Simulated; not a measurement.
# SeCl, a composed functional: a self-consistent calculation at fixed positions

Program: an electronic-structure code (development build), plane waves with its own PAW datasets. The cell is a known structure type with other elements put in, at an estimated volume. It was generated, and needn't be a real material.

## Input

Lengths are in Å, energies in eV and positions fractional. Keys for the starting density, mixing and convergence are left out.

```yaml
crystal:
  lattice:
    - [4.464055, 0.0, 0.0]
    - [0.0, 4.464055, 0.0]
    - [0.0, 0.0, 4.464055]
  atoms:
    - { symbol: Se, position: [0.0, 0.0, 0.0] }
    - { symbol: Cl, position: [0.5, 0.5, 0.5] }
kpoints:
  mp_grid: { grid: [4, 4, 4], shift: [0.5, 0.5, 0.5] }
magnetization:
  spin_polarized: false
scf:
  occupations: { method: methfessel_paxton, width: 0.1424 }
  lower_state_search: "off"
hamiltonian:
  pseudopotentials: { kind: paw }
  xc: { exchange: { rpw86: 0.17, pbe: 0.83 }, correlation: pbe }
basis:
  ecutwfc: 420
```

## Result

- Free energy: -6553.7046 eV per cell, -3276.8523 eV per atom (its zero depends on the PAW datasets)
- Energy extrapolated to zero smearing: -6553.7047 eV per cell
- Valence electrons: 23
- k-points at the start of the run: 4
- Spin: not polarised

Electrons near each atom are the smooth valence density's integral over a sphere (radii in Å: Se 1.40, Cl 1.28). The spheres may overlap, only waves up to 11 Å⁻¹ are summed, and the values aren't ionic charges.

| Atom | Electrons |
|---|---|
| Se 1 | 14.28 |
| Cl 2 | 5.89 |

Long-wave Fourier components of the smooth valence density, as the integral over the cell of the density times exp(-iG·r), in electrons:

| h k l | d, Å | Re | Im |
|---|---|---|---|
| 0 0 1 | 4.464 | 7.84 | 0.00 |
| 0 1 0 | 4.464 | 7.84 | 0.00 |
| 1 0 0 | 4.464 | 7.84 | 0.00 |
| 0 1 1 | 3.157 | 14.7 | 0.00 |
| 0 1 -1 | 3.157 | 14.7 | 0.00 |
| 1 0 1 | 3.157 | 14.7 | 0.00 |
| 1 0 -1 | 3.157 | 14.7 | 0.00 |
| 1 1 0 | 3.157 | 14.7 | 0.00 |
| 1 -1 0 | 3.157 | 14.7 | 0.00 |
| 1 1 1 | 2.577 | 7.05 | 0.00 |
| 1 1 -1 | 2.577 | 7.05 | 0.00 |
| 1 -1 1 | 2.577 | 7.05 | 0.00 |
| 1 -1 -1 | 2.577 | 7.05 | 0.00 |
| 0 0 2 | 2.232 | 10.5 | 0.00 |

This state isn't known to be the ground state.
